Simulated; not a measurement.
# Sc3GeB, r2SCAN: a self-consistent calculation at fixed positions

Program: an electronic-structure code (development build), plane waves with its own PAW datasets. The cell is a known structure type with other elements put in, at an estimated volume, with no exact symmetry. It was generated, and needn't be a real material.

## Input

Lengths are in Å, energies in eV and positions fractional. Keys for the starting density, mixing and convergence are left out.

```yaml
crystal:
  lattice:
    - [4.43088385, -0.08886135, 0.02377037]
    - [-0.08886135, 4.31569515, -0.08904753]
    - [0.02377037, -0.08904753, 4.39392357]
  atoms:
    - { symbol: Sc, position: [0.991228, 0.478334, 0.474196] }
    - { symbol: Sc, position: [0.515216, 0.008825, 0.48514] }
    - { symbol: Sc, position: [0.477067, 0.504471, 0.037824] }
    - { symbol: Ge, position: [0.007293, 0.965437, 0.987154] }
    - { symbol: B, position: [0.505132, 0.522325, 0.505532] }
kpoints:
  mp_grid: { grid: [4, 4, 4], shift: [0.0, 0.0, 0.0] }
magnetization:
  spin_polarized: false
scf:
  occupations: { method: tetrahedron }
  lower_state_search: "off"
hamiltonian:
  pseudopotentials: { kind: paw }
  xc: r2scan
basis:
  ecutwfc: 500
```

## Result

- Free energy: -10883.1356 eV per cell, -2176.6271 eV per atom (its zero depends on the PAW datasets)
- Valence electrons: 50
- k-points at the start of the run: 36
- Spin: not polarised

Electrons near each atom are the smooth valence density's integral over a sphere (radii in Å: Sc 1.40, Ge 1.40, B 1.15). The spheres may overlap, only waves up to 11 Å⁻¹ are summed, and the values aren't ionic charges.

| Atom | Electrons |
|---|---|
| Sc 1 | 9.82 |
| Sc 2 | 9.91 |
| Sc 3 | 9.88 |
| Ge 4 | 13.00 |
| B 5 | 3.33 |

Long-wave Fourier components of the smooth valence density, as its integral over the cell times exp(-iG·r), in electrons:

| h k l | d, Å | Re | Im |
|---|---|---|---|
| 1 0 0 | 4.428 | 1.13 | -0.40 |
| 0 0 1 | 4.391 | 0.91 | -3.05 |
| 0 1 0 | 4.310 | 0.87 | 1.51 |
| 1 -1 0 | 3.153 | 4.82 | -0.53 |
| 0 1 -1 | 3.140 | 5.32 | 0.57 |
| 1 0 1 | 3.133 | 5.39 | -0.54 |
| 1 0 -1 | 3.103 | 5.50 | -4.24 |
| 1 1 0 | 3.028 | 5.09 | 1.87 |
| 0 1 1 | 3.015 | 4.56 | 5.90 |
| 1 -1 1 | 2.606 | 24.1 | -1.33 |
| 1 1 -1 | 2.519 | 23.2 | 1.69 |
| 1 -1 -1 | 2.518 | 22.5 | -2.89 |
| 1 1 1 | 2.468 | 22.6 | 3.19 |
| 2 0 0 | 2.214 | 22.2 | 0.14 |

This state isn't known to be the ground state.
